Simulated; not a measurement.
# VAs, PBE: a self-consistent calculation at fixed positions

Program: an electronic-structure code (development build), plane waves with its own PAW datasets. The cell is a known structure type with other elements put in, then strained and with its atoms displaced. It was generated, and needn't be a real material.

## Input

Lengths are in Å, energies in eV and positions fractional. Keys for the starting density, mixing and convergence are left out.

```yaml
crystal:
  lattice:
    - [3.21987, -0.065021, -0.01197]
    - [-1.666245, 2.881521, 0.040552]
    - [-0.011851, 0.039519, 3.139832]
  atoms:
    - { symbol: V, position: [0.060625, 0.091765, 0.960745] }
    - { symbol: As, position: [0.3158, 0.641283, 0.516247] }
kpoints:
  mp_grid: { grid: [6, 6, 6], shift: [0.0, 0.0, 0.0] }
magnetization:
  spin_polarized: false
scf:
  occupations: { method: fermi_dirac }
  lower_state_search: "off"
hamiltonian:
  pseudopotentials: { kind: paw }
  xc: pbe
basis:
  ecutwfc: 420
```

## Result

- Free energy: -7768.3421 eV per cell, -3884.1710 eV per atom (its zero depends on the PAW datasets)
- Energy extrapolated to zero smearing: -7768.3249 eV per cell
- Valence electrons: 28
- k-points at the start of the run: 112
- Spin: not polarised

Electrons near each atom are the smooth valence density's integral over a sphere (radii in Å: V 1.40, As 1.40). The spheres may overlap, only waves up to 11 Å⁻¹ are summed, and the values aren't ionic charges.

| Atom | Electrons |
|---|---|
| V 1 | 12.78 |
| As 2 | 14.77 |

Long-wave Fourier components of the smooth valence density, as its integral over the cell times exp(-iG·r), in electrons:

| h k l | d, Å | Re | Im |
|---|---|---|---|
| 0 0 1 | 3.139 | -1.93 | 3.23 |
| 1 -1 0 | 2.850 | 3.48 | 10.2 |
| 0 1 0 | 2.847 | 0.55 | 3.10 |
| 1 0 0 | 2.755 | 3.48 | -11.6 |
| 0 1 1 | 2.135 | 9.97 | -8.36 |
| 1 -1 -1 | 2.130 | 10.3 | -6.71 |
| 1 -1 1 | 2.091 | 8.08 | -4.40 |
| 0 1 -1 | 2.083 | 9.25 | -9.58 |
| 1 0 1 | 2.077 | 9.58 | 5.69 |
| 1 0 -1 | 2.064 | 7.01 | 3.57 |
| 1 -2 0 | 1.664 | 8.84 | 1.86 |
| 2 -1 0 | 1.609 | 9.83 | -0.45 |
| 1 1 0 | 1.607 | 7.77 | -1.94 |
| 0 0 2 | 1.569 | 8.78 | 0.79 |

This state isn't known to be the ground state.
